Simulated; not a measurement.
# O6Se2Ag6N2, r2SCAN: a self-consistent calculation at fixed positions

Program: an electronic-structure code (development build), plane waves with its own PAW datasets. The cell is disordered. It was generated, and needn't be a real material.

## Input

Lengths are in Å, energies in eV and positions fractional. Keys for the starting density, mixing and convergence are left out.

```yaml
crystal:
  lattice:
    - [7.008541, 0.179014, -2.185189]
    - [1.335036, 6.770418, 0.813715]
    - [0.198251, -0.127841, 5.172911]
  atoms:
    - { symbol: O, position: [0.6606, 0.289939, 0.544626] }
    - { symbol: O, position: [0.847248, 0.68055, 0.886135] }
    - { symbol: O, position: [0.186645, 0.762577, 0.039517] }
    - { symbol: O, position: [0.372342, 0.525692, 0.10514] }
    - { symbol: O, position: [0.661545, 0.270436, 0.917057] }
    - { symbol: O, position: [0.159661, 0.03453, 0.059423] }
    - { symbol: Se, position: [0.845705, 0.006504, 0.824295] }
    - { symbol: Se, position: [0.039883, 0.709869, 0.616909] }
    - { symbol: Ag, position: [0.102501, 0.468526, 0.238433] }
    - { symbol: Ag, position: [0.432837, 0.565827, 0.632254] }
    - { symbol: Ag, position: [0.697014, 0.53446, 0.198799] }
    - { symbol: Ag, position: [0.392742, 0.146042, 0.623891] }
    - { symbol: Ag, position: [0.593358, 0.00964, 0.215751] }
    - { symbol: Ag, position: [0.98374, 0.104967, 0.388718] }
    - { symbol: "N", position: [0.30736, 0.279316, 0.008037] }
    - { symbol: "N", position: [0.609251, 0.832166, 0.661824] }
kpoints:
  mp_grid: { grid: [3, 3, 4], shift: [0.5, 0.0, 0.5] }
magnetization:
  spin_polarized: false
scf:
  occupations: { method: fermi_dirac }
  lower_state_search: "off"
hamiltonian:
  pseudopotentials: { kind: paw }
  xc: r2scan
basis:
  ecutwfc: 500
```

## Result

- Free energy: -60729.5358 eV per cell, -3795.5960 eV per atom (its zero depends on the PAW datasets)
- Energy extrapolated to zero smearing: -60729.3762 eV per cell
- Valence electrons: 192
- k-points at the start of the run: 18
- Spin: not polarised

Electrons near each atom are the smooth valence density's integral over a sphere (radii in Å: O 0.95, Se 1.40, Ag 1.40, N 1.02). The spheres may overlap, only waves up to 11 Å⁻¹ are summed, and the values aren't ionic charges.

| Atom | Electrons |
|---|---|
| O 1 | 5.39 |
| O 2 | 5.42 |
| O 3 | 5.33 |
| O 4 | 5.39 |
| O 5 | 5.41 |
| O 6 | 5.33 |
| Se 7 | 14.67 |
| Se 8 | 14.76 |
| Ag 9 | 17.94 |
| Ag 10 | 17.84 |
| Ag 11 | 17.84 |
| Ag 12 | 17.89 |
| Ag 13 | 17.85 |
| Ag 14 | 17.88 |
| N 15 | 4.28 |
| N 16 | 4.40 |

Long-wave Fourier components of the smooth valence density, as its integral over the cell times exp(-iG·r), in electrons:

| h k l | d, Å | Re | Im |
|---|---|---|---|
| 1 0 0 | 6.935 | -2.74 | 6.53 |
| 0 1 0 | 6.764 | -0.14 | -5.84 |
| 1 1 0 | 5.436 | 4.94 | 26.3 |
| 0 0 1 | 4.940 | -9.03 | -8.57 |
| 1 0 -1 | 4.705 | -3.36 | 20.2 |
| 1 -1 0 | 4.408 | 8.63 | 2.30 |
| 0 1 1 | 4.316 | -14.2 | 18.0 |
| 1 -1 -1 | 3.872 | -17.7 | -15.4 |
| 1 1 -1 | 3.853 | 18.3 | -16.1 |
| 0 1 -1 | 3.727 | 8.64 | -6.76 |
| 1 0 1 | 3.572 | 5.06 | -1.85 |
| 1 1 1 | 3.486 | -27.4 | 14.1 |
| 2 0 0 | 3.468 | 16.9 | -10.9 |
| 2 1 0 | 3.383 | 16.9 | 12.6 |

This state isn't known to be the ground state.
